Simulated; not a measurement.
# Si2Cu2Yb2, PBEsol: a self-consistent calculation at fixed positions

Program: an electronic-structure code (development build), plane waves with its own PAW datasets. The cell is a known structure type with other elements put in, at an estimated volume. It was generated, and needn't be a real material.

## Input

Lengths are in Å, energies in eV and positions fractional. Keys for the starting density, mixing and convergence are left out.

```yaml
crystal:
  lattice:
    - [4.134768, 0.0, 0.0]
    - [-2.067384, 3.580815, 0.0]
    - [0.0, 0.0, 7.309196]
  atoms:
    - { symbol: Si, position: [0.3333, 0.6667, 0.75] }
    - { symbol: Si, position: [0.6666, 0.3333, 0.25] }
    - { symbol: Cu, position: [0.3333, 0.6667, 0.25] }
    - { symbol: Cu, position: [0.6666, 0.3333, 0.75] }
    - { symbol: Yb, position: [0.0, 0.0, 0.0] }
    - { symbol: Yb, position: [0.0, 0.0, 0.5] }
kpoints:
  mp_grid: { grid: [5, 5, 3], shift: [0.0, 0.0, 0.0] }
magnetization:
  spin_polarized: false
scf:
  occupations: { method: fermi_dirac }
  lower_state_search: "off"
hamiltonian:
  pseudopotentials: { kind: paw }
  xc: pbesol
basis:
  ecutwfc: 420
```

## Result

- Free energy: -41776.8288 eV per cell, -6962.8048 eV per atom (its zero depends on the PAW datasets)
- Energy extrapolated to zero smearing: -41776.6629 eV per cell
- Valence electrons: 94
- k-points at the start of the run: 18
- Spin: not polarised

Electrons near each atom are the smooth valence density's integral over a sphere (radii in Å: Si 1.40, Cu 1.40, Yb 1.40). The spheres may overlap, only waves up to 11 Å⁻¹ are summed, and the values aren't ionic charges.

| Atom | Electrons |
|---|---|
| Si 1 | 3.44 |
| Si 2 | 3.44 |
| Cu 3 | 18.81 |
| Cu 4 | 18.81 |
| Yb 5 | 22.09 |
| Yb 6 | 22.09 |

Long-wave Fourier components of the smooth valence density, as its integral over the cell times exp(-iG·r), in electrons:

| h k l | d, Å | Re | Im |
|---|---|---|---|
| 0 0 2 | 3.655 | 1.49 | 0.00 |
| 0 1 0 | 3.581 | 18.8 | 0.00 |
| 1 0 0 | 3.581 | 18.8 | -0.01 |
| 1 -1 0 | 3.581 | 18.8 | -0.01 |
| 0 1 1 | 3.216 | 23.7 | 0.00 |
| 0 1 -1 | 3.216 | -23.7 | 0.00 |
| 1 0 1 | 3.216 | -23.7 | -0.01 |
| 1 0 -1 | 3.216 | 23.7 | 0.01 |
| 1 -1 1 | 3.216 | 23.7 | 0.01 |
| 1 -1 -1 | 3.216 | -23.7 | -0.01 |
| 0 1 2 | 2.558 | 43.5 | 0.00 |
| 0 1 -2 | 2.558 | 43.5 | 0.00 |
| 1 0 2 | 2.558 | 43.5 | 0.00 |
| 1 0 -2 | 2.558 | 43.5 | 0.00 |

This state isn't known to be the ground state.
